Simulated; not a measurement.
# O4Y2Mn2, PBE: a self-consistent calculation at fixed positions

Program: an electronic-structure code (development build), plane waves with its own PAW datasets. The cell is a known structure type with other elements put in, at an estimated volume. It was generated, and needn't be a real material.

## Input

Lengths are in Å, energies in eV and positions fractional. Keys for the starting density, mixing and convergence are left out.

```yaml
crystal:
  lattice:
    - [4.94723401, 0.0, 0.0]
    - [0.0, 2.95796927, 0.0]
    - [0.0, 0.0, 6.54445464]
  atoms:
    - { symbol: O, position: [0.25, 0.75, 0.875] }
    - { symbol: O, position: [0.75, 0.25, 0.125] }
    - { symbol: "Y", position: [0.25, 0.25, 0.125] }
    - { symbol: "Y", position: [0.75, 0.75, 0.875] }
    - { symbol: Mn, position: [0.25, 0.25, 0.625] }
    - { symbol: Mn, position: [0.75, 0.75, 0.375] }
    - { symbol: O, position: [0.25, 0.75, 0.375] }
    - { symbol: O, position: [0.75, 0.25, 0.625] }
kpoints:
  mp_grid: { grid: [4, 6, 3], shift: [0.5, 0.5, 0.5] }
magnetization:
  spin_polarized: true
  magnetic_field: 11.34
scf:
  occupations: { method: fermi_dirac }
hamiltonian:
  pseudopotentials: { kind: paw }
  xc: pbe
basis:
  ecutwfc: 420
```

## Result

- Free energy: -17769.7798 eV per cell, -2221.2225 eV per atom (its zero depends on the PAW datasets)
- Energy extrapolated to zero smearing: -17769.7286 eV per cell
- Valence electrons: 76
- k-points at the start of the run: 12
- Spin: collinear
- Total spin moment of the cell: about 8.5 μB

Electrons near each atom are the smooth valence density's integral over a sphere (radii in Å: O 0.95, Y 1.40, Mn 1.40). The spheres may overlap, only waves up to 11 Å⁻¹ are summed, and the values aren't ionic charges. The spin moments are the program's own, from other spheres that don't overlap.

| Atom | Electrons | Spin moment, μB |
|---|---|---|
| O 1 | 5.74 | 0.07 |
| O 2 | 5.74 | 0.07 |
| Y 3 | 9.38 | -0.07 |
| Y 4 | 9.38 | -0.07 |
| Mn 5 | 14.20 | 3.81 |
| Mn 6 | 14.20 | 3.81 |
| O 7 | 5.70 | 0.13 |
| O 8 | 5.70 | 0.13 |

Long-wave Fourier components of the smooth valence density, as its integral over the cell times exp(-iG·r), in electrons:

| h k l | d, Å | Re | Im |
|---|---|---|---|
| 0 0 1 | 6.545 | -6.46 | 0.00 |
| 1 0 1 | 3.946 | 6.97 | 0.00 |
| 1 0 -1 | 3.946 | -6.97 | 0.00 |
| 1 0 2 | 2.729 | -12.3 | 0.00 |
| 1 0 -2 | 2.729 | 12.3 | 0.00 |
| 0 1 1 | 2.695 | 7.23 | 0.00 |
| 0 1 -1 | 2.695 | -7.23 | 0.00 |
| 1 1 0 | 2.539 | -11.4 | 0.00 |
| 1 -1 0 | 2.539 | 11.4 | 0.00 |
| 2 0 0 | 2.474 | -42.3 | 0.00 |
| 1 1 1 | 2.367 | 7.08 | 0.00 |
| 1 1 -1 | 2.367 | 7.08 | 0.00 |
| 1 -1 1 | 2.367 | -7.08 | 0.00 |
| 1 -1 -1 | 2.367 | -7.08 | 0.00 |

This state isn't known to be the ground state.
